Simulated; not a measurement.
# F6NiPt, PBE with spin-orbit coupling: a self-consistent calculation at fixed positions

Program: an electronic-structure code (development build), plane waves with its own PAW datasets. The cell is a known structure type with other elements put in, at an estimated volume. It was generated, and needn't be a real material.

## Input

Lengths are in Å, energies in eV and positions fractional. Keys for the starting density, mixing and convergence are left out.

```yaml
crystal:
  lattice:
    - [4.958608, 0.0, 0.0]
    - [-2.479304, 4.294283, 0.0]
    - [-2.479304, 1.431428, 4.722527]
  atoms:
    - { symbol: F, position: [0.248, 0.085, 0.787] }
    - { symbol: F, position: [0.915, 0.376, 0.787] }
    - { symbol: F, position: [0.624, 0.752, 0.787] }
    - { symbol: F, position: [0.752, 0.915, 0.213] }
    - { symbol: F, position: [0.085, 0.624, 0.213] }
    - { symbol: F, position: [0.376, 0.248, 0.213] }
    - { symbol: Ni, position: [0.5, 0.5, 0.5], spin: 2, spin_axis: [-0.44894, 0.2592, 0.85514] }
    - { symbol: Pt, position: [0.0, 0.0, 0.0] }
kpoints:
  mp_grid: { grid: [5, 5, 4], shift: [0.5, 0.5, 0.0] }
magnetization:
  noncollinear: true
  spin_orbit: true
scf:
  occupations: { method: methfessel_paxton, width: 0.1518 }
hamiltonian:
  pseudopotentials: { kind: paw_fr }
  xc: pbe
basis:
  ecutwfc: 420
```

## Result

- Free energy: -23241.9026 eV per cell, -2905.2378 eV per atom (its zero depends on the PAW datasets)
- Energy extrapolated to zero smearing: -23241.9026 eV per cell
- Valence electrons: 78
- k-points at the start of the run: 51
- Spin: spinor wavefunctions
- Total spin moment of the cell: about (0.7, 0.7, 1.7) μB

Electrons near each atom are the smooth valence density's integral over a sphere (radii in Å: F 0.96, Ni 1.38, Pt 1.40). The spheres may overlap, only waves up to 11 Å⁻¹ are summed, and the values aren't ionic charges. The spin moments are the program's own, under a smooth weight round each atom that overlaps its neighbours', so an atom can show some of a neighbour's spin and they needn't add up to the total.

| Atom | Electrons | Spin moment (x, y, z), μB |
|---|---|---|
| F 1 | 6.78 | 0.03, 0.03, 0.07 |
| F 2 | 6.78 | 0.03, 0.03, 0.07 |
| F 3 | 6.78 | 0.03, 0.03, 0.06 |
| F 4 | 6.78 | 0.03, 0.03, 0.07 |
| F 5 | 6.78 | 0.03, 0.03, 0.07 |
| F 6 | 6.78 | 0.03, 0.03, 0.06 |
| Ni 7 | 16.96 | 0.52, 0.59, 1.38 |
| Pt 8 | 18.55 | 0.04, 0.02, 0.07 |

Long-wave Fourier components of the smooth valence density, as its integral over the cell times exp(-iG·r), in electrons:

| h k l | d, Å | Re | Im |
|---|---|---|---|
| 0 0 1 | 4.723 | 7.30 | 0.00 |
| 0 1 0 | 4.110 | 0.12 | 0.00 |
| 1 -1 -1 | 4.110 | 0.12 | 0.00 |
| 1 0 0 | 4.110 | 0.12 | 0.00 |
| 0 1 1 | 3.672 | 29.6 | 0.00 |
| 1 0 -1 | 3.672 | 29.6 | 0.00 |
| 1 -1 0 | 3.672 | 29.6 | 0.00 |
| 0 1 -1 | 2.732 | 20.7 | 0.00 |
| 1 0 1 | 2.732 | 20.7 | 0.00 |
| 1 -1 -2 | 2.732 | 20.7 | 0.00 |
| 1 1 0 | 2.479 | 6.81 | 0.00 |
| 1 -2 -1 | 2.479 | 6.81 | 0.00 |
| 2 -1 -1 | 2.479 | 6.81 | 0.00 |
| 0 1 2 | 2.365 | -4.14 | 0.00 |

This state isn't known to be the ground state.
